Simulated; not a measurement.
# Ge3TbTi, a composed functional: a self-consistent calculation at fixed positions

Program: an electronic-structure code (development build), plane waves with its own PAW datasets. The cell is a known structure type with other elements put in, at an estimated volume. It was generated, and needn't be a real material.

## Input

Lengths are in Å, energies in eV and positions fractional. Keys for the starting density, mixing and convergence are left out.

```yaml
crystal:
  lattice:
    - [0.0, 4.40126212, 0.0]
    - [4.40126212, 0.0, 0.0]
    - [2.20063106, 2.20063106, -4.99243754]
  atoms:
    - { symbol: Ge, position: [0.7702, 0.7702, 0.4596] }
    - { symbol: Tb, position: [0.3361, 0.3361, 0.3278] }
    - { symbol: Ge, position: [0.6008, 0.1008, 0.7984] }
    - { symbol: Ge, position: [0.1008, 0.6008, 0.7984] }
    - { symbol: Ti, position: [0.0, 0.0, 0.0] }
kpoints:
  mp_grid: { grid: [5, 5, 4], shift: [0.5, 0.5, 0.5] }
magnetization:
  spin_polarized: false
scf:
  occupations: { method: fermi_dirac }
  lower_state_search: "off"
hamiltonian:
  pseudopotentials: { kind: paw }
  xc: { exchange: { rpw86: 0.62, pbe: 0.38 }, correlation: lyp }
basis:
  ecutwfc: 420
```

## Result

- Free energy: -25427.2826 eV per cell, -5085.4565 eV per atom (its zero depends on the PAW datasets)
- Energy extrapolated to zero smearing: -25426.9916 eV per cell
- Valence electrons: 73
- k-points at the start of the run: 30
- Spin: not polarised

Electrons near each atom are the smooth valence density's integral over a sphere (radii in Å: Ge 1.40, Tb 1.40, Ti 1.40). The spheres may overlap, only waves up to 11 Å⁻¹ are summed, and the values aren't ionic charges.

| Atom | Electrons |
|---|---|
| Ge 1 | 13.13 |
| Tb 2 | 16.92 |
| Ge 3 | 13.18 |
| Ge 4 | 13.18 |
| Ti 5 | 11.38 |

Long-wave Fourier components of the smooth valence density, as its integral over the cell times exp(-iG·r), in electrons:

| h k l | d, Å | Re | Im |
|---|---|---|---|
| 0 0 1 | 4.992 | -1.84 | 6.29 |
| 0 1 0 | 4.027 | 3.23 | -0.94 |
| 0 1 1 | 4.027 | 3.23 | 0.94 |
| 1 0 0 | 4.027 | 3.23 | -0.94 |
| 1 0 1 | 4.027 | 3.23 | 0.94 |
| 1 1 1 | 3.112 | 9.57 | 0.00 |
| 1 -1 0 | 3.112 | 9.57 | 0.00 |
| 0 1 2 | 2.655 | 13.7 | 8.95 |
| 0 1 -1 | 2.655 | 13.7 | -8.95 |
| 1 0 2 | 2.655 | 13.7 | 8.95 |
| 1 0 -1 | 2.655 | 13.7 | -8.95 |
| 1 1 0 | 2.641 | -12.4 | 28.7 |
| 1 1 2 | 2.641 | -12.4 | -28.7 |
| 1 -1 1 | 2.641 | -12.4 | -28.6 |

A later search on this cell and these settings reached a state 14 meV per atom lower, so the state above isn't the ground state.
